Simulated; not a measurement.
# Cu2Ga2S4, r2SCAN +U: a self-consistent calculation at fixed positions

Program: an electronic-structure code (development build), plane waves with its own PAW datasets. The cell is strained, with displaced atoms. It was generated, and needn't be a real material.

## Input

Lengths are in Å, energies in eV and positions fractional. Keys for the starting density, mixing and convergence are left out.

```yaml
crystal:
  lattice:
    - [0.043631, 5.386199, -0.04081]
    - [5.402211, 0.043631, -0.027974]
    - [2.750318, 2.754883, -5.291119]
  atoms:
    - { symbol: Cu, position: [0.997917, 0.032525, 0.978679] }
    - { symbol: Cu, position: [0.723503, 0.220205, 0.514488] }
    - { symbol: Ga, position: [0.499963, 0.509431, 0.989247] }
    - { symbol: Ga, position: [0.231552, 0.724717, 0.512828] }
    - { symbol: S, position: [0.36951, 0.398652, 0.733977] }
    - { symbol: S, position: [0.614019, 0.104885, 0.27736] }
    - { symbol: S, position: [0.874402, 0.861108, 0.732649] }
    - { symbol: S, position: [0.081765, 0.640415, 0.257787] }
kpoints:
  mp_grid: { grid: [4, 4, 4], shift: [0.0, 0.0, 0.0] }
magnetization:
  spin_polarized: true
scf:
  occupations: { method: fermi_dirac }
hamiltonian:
  pseudopotentials: { kind: paw }
  xc: r2scan
  hubbard:
    projectors: all-electron-ortho-atomic
    sites: [{ species: Cu, l: d, u_eff: 2.0 }]
basis:
  ecutwfc: 500
```

## Result

- Free energy: -24470.7667 eV per cell, -3058.8458 eV per atom (its zero depends on the PAW datasets)
- Energy extrapolated to zero smearing: -24470.7667 eV per cell
- Valence electrons: 88
- k-points at the start of the run: 36
- Spin: collinear, with every site's spin moment under 0.01 μB

Electrons near each atom are the smooth valence density's integral over a sphere (radii in Å: Cu 1.40, Ga 1.40, S 1.32). The spheres may overlap, only waves up to 11 Å⁻¹ are summed, and the values aren't ionic charges.

| Atom | Electrons |
|---|---|
| Cu 1 | 18.67 |
| Cu 2 | 18.85 |
| Ga 3 | 12.05 |
| Ga 4 | 12.50 |
| S 5 | 5.60 |
| S 6 | 5.46 |
| S 7 | 5.57 |
| S 8 | 5.38 |

Long-wave Fourier components of the smooth valence density, as the integral over the cell of the density times exp(-iG·r), in electrons:

| h k l | d, Å | Re | Im |
|---|---|---|---|
| 0 0 1 | 5.256 | -2.06 | 5.48 |
| 0 1 1 | 4.824 | 4.82 | 3.57 |
| 1 0 1 | 4.822 | 7.94 | -5.13 |
| 0 1 0 | 4.785 | 7.14 | -7.23 |
| 1 0 0 | 4.764 | 5.13 | 6.71 |
| 1 1 1 | 3.845 | 0.75 | -7.10 |
| 1 -1 0 | 3.783 | -0.23 | 4.07 |
| 1 1 2 | 3.130 | 48.7 | -5.72 |
| 1 1 0 | 3.077 | 45.3 | 15.1 |
| 1 -1 1 | 3.076 | 45.6 | 14.2 |
| 1 -1 -1 | 3.066 | 48.7 | -8.08 |
| 1 0 2 | 2.958 | 4.10 | 7.74 |
| 0 1 2 | 2.954 | 6.30 | -5.71 |
| 0 1 -1 | 2.926 | 2.83 | 2.51 |

This state isn't known to be the ground state.
